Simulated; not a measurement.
# SrCl4, r2SCAN: a self-consistent calculation at fixed positions

Program: an electronic-structure code (development build), plane waves with its own PAW datasets. The system is an isolated atom, molecule or cluster in a periodic box.

## Input

Lengths are in Å, energies in eV and positions fractional. Keys for the starting density, mixing and convergence are left out.

```yaml
crystal:
  lattice:
    - [12.385545, 0.0, 0.0]
    - [0.0, 12.385545, 0.0]
    - [0.0, 0.0, 12.385545]
  atoms:
    - { symbol: Sr, position: [0.5, 0.5, 0.5] }
    - { symbol: Cl, position: [0.634755036, 0.634755036, 0.634755036] }
    - { symbol: Cl, position: [0.634755036, 0.365244964, 0.365244964] }
    - { symbol: Cl, position: [0.365244964, 0.634755036, 0.365244964] }
    - { symbol: Cl, position: [0.365244964, 0.365244964, 0.634755036] }
kpoints:
  mp_grid: { grid: [1, 1, 1], shift: [0.0, 0.0, 0.0] }
magnetization:
  spin_polarized: false
scf:
  occupations: { method: fermi_dirac, width: 0.0229 }
  lower_state_search: "off"
hamiltonian:
  pseudopotentials: { kind: paw }
  xc: r2scan
basis:
  ecutwfc: 500
```

## Result

- Free energy: -7893.0338 eV per cell, -1578.6068 eV per atom (its zero depends on the PAW datasets)
- Energy extrapolated to zero smearing: -7892.9877 eV per cell
- Valence electrons: 38
- k-points at the start of the run: 1
- Spin: not polarised

Electrons near each atom are the smooth valence density's integral over a sphere (radii in Å: Sr 1.40, Cl 1.28). The spheres may overlap, only waves up to 11 Å⁻¹ are summed, and the values aren't ionic charges.

| Atom | Electrons |
|---|---|
| Sr 1 | 7.95 |
| Cl 2 | 6.03 |
| Cl 3 | 6.03 |
| Cl 4 | 6.03 |
| Cl 5 | 6.03 |

Long-wave Fourier components of the smooth valence density, as its integral over the cell times exp(-iG·r), in electrons:

| h k l | d, Å | Re | Im |
|---|---|---|---|
| 0 0 1 | 12.386 | -27.0 | 0.00 |
| 0 1 0 | 12.386 | -27.0 | 0.00 |
| 1 0 0 | 12.386 | -27.0 | 0.00 |
| 0 1 1 | 8.758 | 19.9 | 0.00 |
| 0 1 -1 | 8.758 | 19.9 | 0.00 |
| 1 0 1 | 8.758 | 19.9 | 0.00 |
| 1 0 -1 | 8.758 | 19.9 | 0.00 |
| 1 1 0 | 8.758 | 19.9 | 0.00 |
| 1 -1 0 | 8.758 | 19.9 | 0.00 |
| 1 1 1 | 7.151 | -15.3 | -10.6 |
| 1 1 -1 | 7.151 | -15.3 | 10.6 |
| 1 -1 1 | 7.151 | -15.3 | 10.6 |
| 1 -1 -1 | 7.151 | -15.3 | -10.6 |
| 0 0 2 | 6.193 | 4.72 | 0.00 |

This state isn't known to be the ground state.
